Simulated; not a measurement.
# Ga2Ce6C, r2SCAN: a self-consistent calculation at fixed positions

Program: an electronic-structure code (development build), plane waves with its own PAW datasets. The cell is a crystal's, with a point defect. It was generated, and needn't be a real material.

## Input

Lengths are in Å, energies in eV and positions fractional. Keys for the starting density, mixing and convergence are left out.

```yaml
crystal:
  lattice:
    - [5.110705, 0.098167, -5.171639]
    - [0.010172, 5.113151, -0.087995]
    - [5.161687, -0.077824, 5.22262]
  atoms:
    - { symbol: Ga, position: [0.999269, 0.003371, 0.00072] }
    - { symbol: Ga, position: [0.506721, 0.003784, 0.495615] }
    - { symbol: Ce, position: [0.249055, 0.501062, 0.744006] }
    - { symbol: Ce, position: [0.743397, 0.497899, 0.244406] }
    - { symbol: Ce, position: [0.995062, 0.008744, 0.504523] }
    - { symbol: Ce, position: [0.49459, 0.988337, 0.994734] }
    - { symbol: Ce, position: [0.255437, 0.502147, 0.24939] }
    - { symbol: Ce, position: [0.748647, 0.507941, 0.755564] }
    - { symbol: C, position: [0.635866, 0.026124, 0.70294] }
kpoints:
  mp_grid: { grid: [3, 4, 3], shift: [0.0, 0.5, 0.0] }
magnetization:
  spin_polarized: false
scf:
  occupations: { method: fermi_dirac }
  lower_state_search: standard
hamiltonian:
  pseudopotentials: { kind: paw }
  xc: r2scan
basis:
  ecutwfc: 500
```

## Result

- Free energy: -47368.8332 eV per cell, -5263.2037 eV per atom (its zero depends on the PAW datasets)
- Energy extrapolated to zero smearing: -47368.2586 eV per cell
- Valence electrons: 102
- k-points at the start of the run: 18
- Spin: not polarised

Electrons near each atom are the smooth valence density's integral over a sphere (radii in Å: Ga 1.40, Ce 1.40, C 1.06). The spheres may overlap, only waves up to 11 Å⁻¹ are summed, and the values aren't ionic charges.

| Atom | Electrons |
|---|---|
| Ga 1 | 11.72 |
| Ga 2 | 12.32 |
| Ce 3 | 9.30 |
| Ce 4 | 9.29 |
| Ce 5 | 9.29 |
| Ce 6 | 9.38 |
| Ce 7 | 9.28 |
| Ce 8 | 9.30 |
| C 9 | 3.76 |

Long-wave Fourier components of the smooth valence density, as its integral over the cell times exp(-iG·r), in electrons:

| h k l | d, Å | Re | Im |
|---|---|---|---|
| 0 0 1 | 7.341 | -0.66 | 3.78 |
| 1 0 0 | 7.268 | -3.17 | 3.34 |
| 1 0 -1 | 5.195 | 9.03 | 0.50 |
| 1 0 1 | 5.136 | 4.06 | -2.08 |
| 0 1 0 | 5.111 | 9.35 | -0.45 |
| 0 1 -1 | 4.237 | -1.19 | -1.99 |
| 1 1 0 | 4.235 | -1.17 | 2.30 |
| 0 1 1 | 4.154 | -0.98 | 4.17 |
| 1 -1 0 | 4.129 | -1.80 | 3.37 |
| 1 1 -1 | 3.707 | 10.9 | -0.53 |
| 0 0 2 | 3.671 | 5.79 | -1.49 |
| 2 0 0 | 3.634 | 7.89 | -3.18 |
| 1 1 1 | 3.631 | 6.39 | -4.73 |
| 1 -1 1 | 3.615 | 7.20 | -3.32 |

This state isn't known to be the ground state.
